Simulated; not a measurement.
# NH3, PBE: a self-consistent calculation at fixed positions

Program: an electronic-structure code (development build), plane waves with its own PAW datasets. The system is an isolated atom, molecule or cluster in a periodic box.

## Input

Lengths are in Å, energies in eV and positions fractional. Keys for the starting density, mixing and convergence are left out.

```yaml
crystal:
  lattice:
    - [8.808692, 0.0, 0.0]
    - [0.0, 9.742007, 0.0]
    - [0.0, 0.0, 9.881157]
  atoms:
    - { symbol: "N", position: [0.46957649, 0.529327748, 0.492957462] }
    - { symbol: H, position: [0.480005544, 0.424589615, 0.475109758] }
    - { symbol: H, position: [0.53042351, 0.546366368, 0.581389611] }
    - { symbol: H, position: [0.528291481, 0.575410385, 0.418610389] }
kpoints:
  mp_grid: { grid: [1, 1, 1], shift: [0.0, 0.0, 0.0] }
magnetization:
  spin_polarized: false
scf:
  occupations: { method: gaussian, width: 0.1493 }
  lower_state_search: "off"
hamiltonian:
  pseudopotentials: { kind: paw }
  xc: pbe
basis:
  ecutwfc: 420
```

## Result

- Free energy: -432.6212 eV per cell, -108.1553 eV per atom (its zero depends on the PAW datasets)
- Energy extrapolated to zero smearing: -432.6212 eV per cell
- Valence electrons: 8
- k-points at the start of the run: 1
- Spin: not polarised

Electrons near each atom are the smooth valence density's integral over a sphere (radii in Å: N 1.02, H 0.66). The spheres may overlap, only waves up to 11 Å⁻¹ are summed, and the values aren't ionic charges.

| Atom | Electrons |
|---|---|
| N 1 | 5.40 |
| H 2 | 0.92 |
| H 3 | 0.93 |
| H 4 | 0.99 |

Long-wave Fourier components of the smooth valence density, as its integral over the cell times exp(-iG·r), in electrons:

| h k l | d, Å | Re | Im |
|---|---|---|---|
| 0 0 1 | 9.881 | -7.47 | -0.35 |
| 0 1 0 | 9.742 | -7.37 | 1.21 |
| 1 0 0 | 8.809 | -7.39 | -0.86 |
| 0 1 1 | 6.937 | 6.94 | -0.80 |
| 0 1 -1 | 6.937 | 6.85 | -1.40 |
| 1 0 1 | 6.575 | 6.86 | 1.18 |
| 1 0 -1 | 6.575 | 6.96 | 0.52 |
| 1 1 0 | 6.534 | 6.91 | -0.30 |
| 1 -1 0 | 6.534 | 6.74 | 1.92 |
| 1 1 1 | 5.450 | -6.46 | -0.06 |
| 1 1 -1 | 5.450 | -6.48 | 0.49 |
| 1 -1 1 | 5.450 | -6.20 | -2.09 |
| 1 -1 -1 | 5.450 | -6.40 | -1.52 |
| 0 0 2 | 4.941 | 6.12 | 0.62 |

This state isn't known to be the ground state.
